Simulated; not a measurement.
# BeLa2Al8, r2SCAN: a self-consistent calculation at fixed positions

Program: an electronic-structure code (development build), plane waves with its own PAW datasets. The cell is a known structure type with other elements put in, then strained and with its atoms displaced. It was generated, and needn't be a real material.

## Input

Lengths are in Å, energies in eV and positions fractional. Keys for the starting density, mixing and convergence are left out.

```yaml
crystal:
  lattice:
    - [4.190564, 0.026367, 0.019714]
    - [0.026367, 4.255778, -0.00239]
    - [0.051797, -0.006281, 10.483839]
  atoms:
    - { symbol: Be, position: [0.999943, 0.985662, 0.010405] }
    - { symbol: La, position: [0.0096, 0.98984, 0.302899] }
    - { symbol: La, position: [0.997705, 0.980468, 0.694241] }
    - { symbol: Al, position: [0.492256, 0.98262, 0.504318] }
    - { symbol: Al, position: [0.060017, 0.528433, 0.500118] }
    - { symbol: Al, position: [0.490011, 0.008817, 0.109063] }
    - { symbol: Al, position: [0.983426, 0.500208, 0.115417] }
    - { symbol: Al, position: [0.501509, 0.000143, 0.878305] }
    - { symbol: Al, position: [0.021965, 0.479033, 0.882802] }
    - { symbol: Al, position: [0.507574, 0.492236, 0.289647] }
    - { symbol: Al, position: [0.520599, 0.517296, 0.692462] }
kpoints:
  mp_grid: { grid: [4, 4, 2], shift: [0.0, 0.5, 0.5] }
magnetization:
  spin_polarized: false
scf:
  occupations: { method: fermi_dirac }
  lower_state_search: "off"
hamiltonian:
  pseudopotentials: { kind: paw }
  xc: r2scan
basis:
  ecutwfc: 500
```

## Result

- Free energy: -16945.5901 eV per cell, -1540.5082 eV per atom (its zero depends on the PAW datasets)
- Energy extrapolated to zero smearing: -16945.5304 eV per cell
- Valence electrons: 48
- k-points at the start of the run: 16
- Spin: not polarised

Electrons near each atom are the smooth valence density's integral over a sphere (radii in Å: Be 1.31, La 1.40, Al 1.40). The spheres may overlap, only waves up to 11 Å⁻¹ are summed, and the values aren't ionic charges.

| Atom | Electrons |
|---|---|
| Be 1 | 2.23 |
| La 2 | 8.63 |
| La 3 | 8.69 |
| Al 4 | 2.21 |
| Al 5 | 2.21 |
| Al 6 | 2.36 |
| Al 7 | 2.36 |
| Al 8 | 2.30 |
| Al 9 | 2.26 |
| Al 10 | 2.19 |
| Al 11 | 2.22 |

Long-wave Fourier components of the smooth valence density, as its integral over the cell times exp(-iG·r), in electrons:

| h k l | d, Å | Re | Im |
|---|---|---|---|
| 0 0 1 | 10.483 | -3.90 | -0.02 |
| 0 0 2 | 5.242 | -9.17 | -0.82 |
| 0 1 0 | 4.255 | 11.5 | 1.58 |
| 1 0 0 | 4.190 | 11.3 | -0.74 |
| 0 1 -1 | 3.945 | -1.78 | -0.86 |
| 0 1 1 | 3.941 | -2.67 | -0.83 |
| 1 0 1 | 3.904 | -2.55 | 0.29 |
| 1 0 -1 | 3.878 | -1.78 | 0.57 |
| 0 0 3 | 3.494 | 7.24 | 0.24 |
| 0 1 -2 | 3.306 | -5.59 | -0.30 |
| 0 1 2 | 3.302 | -4.89 | -0.54 |
| 1 0 2 | 3.288 | -4.97 | -0.35 |
| 1 0 -2 | 3.258 | -5.65 | -0.14 |
| 1 1 0 | 3.005 | 6.53 | 0.61 |

This state isn't known to be the ground state.
